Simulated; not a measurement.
# SeO2Sm2, a composed functional +U: a self-consistent calculation at fixed positions

Program: an electronic-structure code (development build), plane waves with its own PAW datasets. The cell is disordered. It was generated, and needn't be a real material.

## Input

Lengths are in Å, energies in eV and positions fractional. Keys for the starting density, mixing and convergence are left out.

```yaml
crystal:
  lattice:
    - [4.289568, 0.226358, 0.011389]
    - [-0.810625, 5.160381, 0.036259]
    - [0.460422, -0.054717, 4.634578]
  atoms:
    - { symbol: Se, position: [0.650542, 0.056168, 0.795851] }
    - { symbol: O, position: [0.784664, 0.358573, 0.234799] }
    - { symbol: O, position: [0.42308, 0.594899, 0.069675] }
    - { symbol: Sm, position: [0.957931, 0.581401, 0.745959] }
    - { symbol: Sm, position: [0.241012, 0.094023, 0.331183] }
kpoints:
  mp_grid: { grid: [4, 4, 4], shift: [0.5, 0.5, 0.5] }
magnetization:
  spin_polarized: false
scf:
  occupations: { method: fermi_dirac }
hamiltonian:
  pseudopotentials: { kind: paw }
  xc: { exchange: pbe, correlation: pbe }
  hubbard:
    projectors: all-electron-ortho-atomic
    sites:
      - { species: Sm, l: f, u_eff: 7.04 }
      - { species: O, l: p, u_eff: 6.82 }
basis:
  ecutwfc: 420
```

## Result

- Free energy: -23076.4466 eV per cell, -4615.2893 eV per atom (its zero depends on the PAW datasets)
- Energy extrapolated to zero smearing: -23076.3833 eV per cell
- Valence electrons: 60
- k-points at the start of the run: 32
- Spin: not polarised

Electrons near each atom are the smooth valence density's integral over a sphere (radii in Å: Se 1.40, O 0.95, Sm 1.40). The spheres may overlap, only waves up to 11 Å⁻¹ are summed, and the values aren't ionic charges.

| Atom | Electrons |
|---|---|
| Se 1 | 15.07 |
| O 2 | 5.56 |
| O 3 | 5.47 |
| Sm 4 | 13.69 |
| Sm 5 | 13.69 |

Eigenvalues of the Hubbard occupation matrices (for one spin):

- O 2 2p: 0.69 0.86 0.89
- O 3 2p: 0.60 0.89 0.91
- Sm 4 4f: 0.00 0.00 0.00 0.00 0.90 0.98 0.99
- Sm 5 4f: 0.00 0.00 0.00 0.01 0.90 0.99 0.99

Long-wave Fourier components of the smooth valence density, as its integral over the cell times exp(-iG·r), in electrons:

| h k l | d, Å | Re | Im |
|---|---|---|---|
| 0 1 0 | 5.196 | 4.37 | -6.89 |
| 0 0 1 | 4.634 | 3.21 | 6.61 |
| 1 0 0 | 4.252 | 0.32 | 5.13 |
| 0 1 -1 | 3.475 | 3.70 | 3.76 |
| 1 -1 0 | 3.467 | -13.1 | -6.00 |
| 0 1 1 | 3.442 | -13.0 | 3.39 |
| 1 0 1 | 3.300 | -22.2 | 8.59 |
| 1 1 0 | 3.138 | -9.06 | 0.91 |
| 1 0 -1 | 2.989 | 9.03 | 2.46 |
| 1 -1 1 | 2.901 | -9.24 | -7.28 |
| 1 1 1 | 2.684 | -15.4 | -5.68 |
| 1 -1 -1 | 2.667 | 2.53 | 22.6 |
| 0 2 0 | 2.598 | 15.0 | -19.7 |
| 1 1 -1 | 2.521 | 24.5 | 15.4 |

This state isn't known to be the ground state.
